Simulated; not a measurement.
# Th2Te2O2, PBE: a self-consistent calculation at fixed positions

Program: an electronic-structure code (development build), plane waves with its own PAW datasets. The cell is disordered. It was generated, and needn't be a real material.

## Input

Lengths are in Å, energies in eV and positions fractional. Keys for the starting density, mixing and convergence are left out.

```yaml
crystal:
  lattice:
    - [4.693124, 0.202656, 0.066356]
    - [-0.195387, 5.620871, -0.032133]
    - [-0.12352, 0.115247, 5.301739]
  atoms:
    - { symbol: Th, position: [0.957235, 0.266862, 0.942971] }
    - { symbol: Th, position: [0.460125, 0.815136, 0.772932] }
    - { symbol: Te, position: [0.961928, 0.53879, 0.442702] }
    - { symbol: Te, position: [0.954873, 0.009015, 0.442069] }
    - { symbol: O, position: [0.58976, 0.280426, 0.387943] }
    - { symbol: O, position: [0.456821, 0.445596, 0.096308] }
kpoints:
  mp_grid: { grid: [4, 3, 4], shift: [0.5, 0.0, 0.0] }
magnetization:
  spin_polarized: false
scf:
  occupations: { method: fermi_dirac }
  lower_state_search: "off"
hamiltonian:
  pseudopotentials: { kind: paw }
  xc: pbe
basis:
  ecutwfc: 420
```

## Result

- Free energy: -41559.0476 eV per cell, -6926.5079 eV per atom (its zero depends on the PAW datasets)
- Energy extrapolated to zero smearing: -41558.9583 eV per cell
- Valence electrons: 68
- k-points at the start of the run: 24
- Spin: not polarised

Electrons near each atom are the smooth valence density's integral over a sphere (radii in Å: Th 1.40, Te 1.40, O 0.95). The spheres may overlap, only waves up to 11 Å⁻¹ are summed, and the values aren't ionic charges.

| Atom | Electrons |
|---|---|
| Th 1 | 8.61 |
| Th 2 | 8.52 |
| Te 3 | 14.31 |
| Te 4 | 14.41 |
| O 5 | 5.47 |
| O 6 | 5.47 |

Long-wave Fourier components of the smooth valence density, as its integral over the cell times exp(-iG·r), in electrons:

| h k l | d, Å | Re | Im |
|---|---|---|---|
| 0 1 0 | 5.623 | -3.52 | -5.50 |
| 0 0 1 | 5.303 | -15.7 | -5.21 |
| 1 0 0 | 4.698 | 14.6 | 8.01 |
| 0 1 1 | 3.891 | -10.5 | 1.02 |
| 0 1 -1 | 3.826 | 2.86 | -9.36 |
| 1 1 0 | 3.620 | 7.15 | -1.38 |
| 1 -1 0 | 3.590 | -1.21 | 2.64 |
| 1 0 -1 | 3.531 | -19.6 | -2.00 |
| 1 0 1 | 3.502 | -12.3 | -12.0 |
| 1 -1 -1 | 2.997 | 10.2 | 12.3 |
| 1 1 1 | 2.996 | 10.8 | -10.7 |
| 1 1 -1 | 2.984 | -7.74 | -2.05 |
| 1 -1 1 | 2.950 | -4.49 | 3.29 |
| 0 2 0 | 2.812 | 10.7 | 2.16 |

This state isn't known to be the ground state.
